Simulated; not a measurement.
# In2O4, r2SCAN: a self-consistent calculation at fixed positions

Program: an electronic-structure code (development build), plane waves with its own PAW datasets. The cell is a known structure type with other elements put in, at an estimated volume. It was generated, and needn't be a real material.

## Input

Lengths are in Å, energies in eV and positions fractional. Keys for the starting density, mixing and convergence are left out.

```yaml
crystal:
  lattice:
    - [0.0, 4.308178, 0.0]
    - [4.308178, 0.0, 0.0]
    - [2.154089, 2.154089, -3.58938]
  atoms:
    - { symbol: In, position: [0.0, 0.0, 0.0] }
    - { symbol: In, position: [0.75, 0.25, 0.5] }
    - { symbol: O, position: [0.375, 0.339, 0.75] }
    - { symbol: O, position: [0.661, 0.125, 0.25] }
    - { symbol: O, position: [0.875, 0.911, 0.75] }
    - { symbol: O, position: [0.089, 0.625, 0.25] }
kpoints:
  mp_grid: { grid: [5, 5, 5], shift: [0.0, 0.0, 0.0] }
magnetization:
  spin_polarized: false
scf:
  occupations: { method: fermi_dirac, width: 0.0144 }
  lower_state_search: "off"
hamiltonian:
  pseudopotentials: { kind: paw }
  xc: r2scan
basis:
  ecutwfc: 500
```

## Result

- Free energy: -13474.1071 eV per cell, -2245.6845 eV per atom (its zero depends on the PAW datasets)
- Energy extrapolated to zero smearing: -13474.1052 eV per cell
- Valence electrons: 50
- k-points at the start of the run: 18
- Spin: not polarised

Electrons near each atom are the smooth valence density's integral over a sphere (radii in Å: In 1.40, O 0.95). The spheres may overlap, only waves up to 11 Å⁻¹ are summed, and the values aren't ionic charges.

| Atom | Electrons |
|---|---|
| In 1 | 15.11 |
| In 2 | 15.11 |
| O 3 | 6.11 |
| O 4 | 6.11 |
| O 5 | 6.11 |
| O 6 | 6.11 |

Long-wave Fourier components of the smooth valence density, as its integral over the cell times exp(-iG·r), in electrons:

| h k l | d, Å | Re | Im |
|---|---|---|---|
| 0 1 0 | 3.694 | 10.2 | -10.2 |
| 0 1 1 | 3.694 | 10.2 | 10.2 |
| 1 0 0 | 3.694 | 10.2 | 10.2 |
| 1 0 1 | 3.694 | 10.2 | -10.2 |
| 1 1 0 | 2.323 | 11.8 | 14.5 |
| 1 1 2 | 2.323 | 11.8 | -14.5 |
| 1 -1 1 | 2.323 | 11.8 | 14.5 |
| 1 -1 -1 | 2.323 | 11.8 | -14.5 |
| 0 2 1 | 2.154 | -2.11 | 0.00 |
| 2 0 1 | 2.154 | -2.11 | 0.00 |
| 0 1 2 | 2.092 | 4.02 | -4.02 |
| 0 1 -1 | 2.092 | 4.02 | 4.02 |
| 1 0 2 | 2.092 | 4.02 | 4.02 |
| 1 0 -1 | 2.092 | 4.02 | -4.02 |

This state isn't known to be the ground state.
